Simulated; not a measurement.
# YbGe2Al2, BLYP: a self-consistent calculation at fixed positions

Program: an electronic-structure code (development build), plane waves with its own PAW datasets. The cell matches entry 1519095 of the Crystallography Open Database, at 1.003 times its volume per atom.

## Input

Lengths are in Å, energies in eV and positions fractional. Keys for the starting density, mixing and convergence are left out.

```yaml
crystal:
  lattice:
    - [2.091388, 3.62239, 0.0]
    - [-2.091388, 3.62239, 0.0]
    - [0.0, 0.0, 7.075387]
  atoms:
    - { symbol: Yb, position: [0.0, 0.0, 0.0] }
    - { symbol: Ge, position: [0.33333, 0.33334, 0.2585] }
    - { symbol: Ge, position: [0.66667, 0.66666, 0.7415] }
    - { symbol: Al, position: [0.33333, 0.33334, 0.6323] }
    - { symbol: Al, position: [0.66667, 0.66666, 0.3677] }
kpoints:
  mp_grid: { grid: [5, 5, 3], shift: [0.0, 0.0, 0.0] }
magnetization:
  spin_polarized: false
scf:
  occupations: { method: gaussian, width: 0.0275 }
  lower_state_search: "off"
hamiltonian:
  pseudopotentials: { kind: paw }
  xc: blyp
basis:
  ecutwfc: 420
```

## Result

- Free energy: -23511.9206 eV per cell, -4702.3841 eV per atom (its zero depends on the PAW datasets)
- Energy extrapolated to zero smearing: -23511.9195 eV per cell
- Valence electrons: 58
- k-points at the start of the run: 12
- Spin: not polarised

Electrons near each atom are the smooth valence density's integral over a sphere (radii in Å: Yb 1.40, Ge 1.40, Al 1.40). The spheres may overlap, only waves up to 11 Å⁻¹ are summed, and the values aren't ionic charges.

| Atom | Electrons |
|---|---|
| Yb 1 | 22.05 |
| Ge 2 | 13.27 |
| Ge 3 | 13.27 |
| Al 4 | 2.17 |
| Al 5 | 2.17 |

Long-wave Fourier components of the smooth valence density, as its integral over the cell times exp(-iG·r), in electrons:

| h k l | d, Å | Re | Im |
|---|---|---|---|
| 0 0 1 | 7.075 | 17.6 | 0.00 |
| 0 1 0 | 3.622 | 6.40 | 0.00 |
| 1 0 0 | 3.622 | 6.40 | 0.00 |
| 1 1 0 | 3.622 | 6.40 | 0.00 |
| 0 0 2 | 3.538 | -3.47 | 0.00 |
| 0 1 1 | 3.224 | 1.39 | 0.00 |
| 0 1 -1 | 3.224 | 34.9 | 0.00 |
| 1 0 1 | 3.224 | 1.39 | 0.00 |
| 1 0 -1 | 3.224 | 34.9 | 0.00 |
| 1 1 1 | 3.224 | 34.9 | 0.00 |
| 1 1 -1 | 3.224 | 1.39 | 0.00 |
| 0 1 2 | 2.531 | 24.8 | 0.00 |
| 0 1 -2 | 2.531 | 22.1 | 0.00 |
| 1 0 2 | 2.531 | 24.8 | 0.00 |

This state isn't known to be the ground state.
